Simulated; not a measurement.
# Os4S8, r2SCAN: a self-consistent calculation at fixed positions

Program: an electronic-structure code (development build), plane waves with its own PAW datasets. The cell is strained, with displaced atoms. It was generated, and needn't be a real material.

## Input

Lengths are in Å, energies in eV and positions fractional. Keys for the starting density, mixing and convergence are left out.

```yaml
crystal:
  lattice:
    - [5.783544, -0.02373, 0.018693]
    - [-0.02373, 5.757841, -0.023514]
    - [0.018693, -0.023514, 5.801183]
  atoms:
    - { symbol: Os, position: [0.006805, 0.005519, 0.98916] }
    - { symbol: Os, position: [0.507804, 0.99593, 0.504443] }
    - { symbol: Os, position: [0.491947, 0.497582, 0.998007] }
    - { symbol: Os, position: [0.999155, 0.502075, 0.501566] }
    - { symbol: S, position: [0.371695, 0.384049, 0.387048] }
    - { symbol: S, position: [0.106352, 0.600988, 0.883444] }
    - { symbol: S, position: [0.873916, 0.111668, 0.600042] }
    - { symbol: S, position: [0.61894, 0.883679, 0.12248] }
    - { symbol: S, position: [0.625984, 0.626792, 0.620409] }
    - { symbol: S, position: [0.872009, 0.400034, 0.116722] }
    - { symbol: S, position: [0.107389, 0.86918, 0.387476] }
    - { symbol: S, position: [0.393808, 0.115482, 0.902218] }
kpoints:
  mp_grid: { grid: [3, 3, 3], shift: [0.0, 0.5, 0.5] }
magnetization:
  spin_polarized: false
scf:
  occupations: { method: cold, width: 0.2464 }
  lower_state_search: "off"
hamiltonian:
  pseudopotentials: { kind: paw }
  xc: r2scan
basis:
  ecutwfc: 500
```

## Result

- Free energy: -52841.7513 eV per cell, -4403.4793 eV per atom (its zero depends on the PAW datasets)
- Energy extrapolated to zero smearing: -52841.7513 eV per cell
- Valence electrons: 112
- k-points at the start of the run: 14
- Spin: not polarised

Electrons near each atom are the smooth valence density's integral over a sphere (radii in Å: Os 1.40, S 1.32). The spheres may overlap, only waves up to 11 Å⁻¹ are summed, and the values aren't ionic charges.

| Atom | Electrons |
|---|---|
| Os 1 | 14.88 |
| Os 2 | 15.06 |
| Os 3 | 15.06 |
| Os 4 | 15.17 |
| S 5 | 5.48 |
| S 6 | 5.57 |
| S 7 | 5.59 |
| S 8 | 5.53 |
| S 9 | 5.54 |
| S 10 | 5.54 |
| S 11 | 5.53 |
| S 12 | 5.59 |

Long-wave Fourier components of the smooth valence density, as the integral over the cell of the density times exp(-iG·r), in electrons:

| h k l | d, Å | Re | Im |
|---|---|---|---|
| 0 0 1 | 5.801 | -0.18 | 0.93 |
| 1 0 0 | 5.783 | 0.23 | 0.57 |
| 0 1 0 | 5.758 | -0.55 | 0.52 |
| 1 0 1 | 4.109 | -0.96 | -1.37 |
| 0 1 -1 | 4.103 | -0.41 | -2.06 |
| 1 -1 0 | 4.097 | -0.32 | 0.80 |
| 1 0 -1 | 4.083 | -0.56 | -2.19 |
| 0 1 1 | 4.070 | -0.45 | -0.84 |
| 1 1 0 | 4.064 | -1.50 | 1.31 |
| 1 -1 1 | 3.363 | 30.3 | -0.83 |
| 1 -1 -1 | 3.330 | 30.5 | -1.61 |
| 1 1 -1 | 3.330 | 29.8 | -1.24 |
| 1 1 1 | 3.326 | 30.1 | -0.71 |
| 0 0 2 | 2.901 | 38.0 | 0.70 |

This state isn't known to be the ground state.
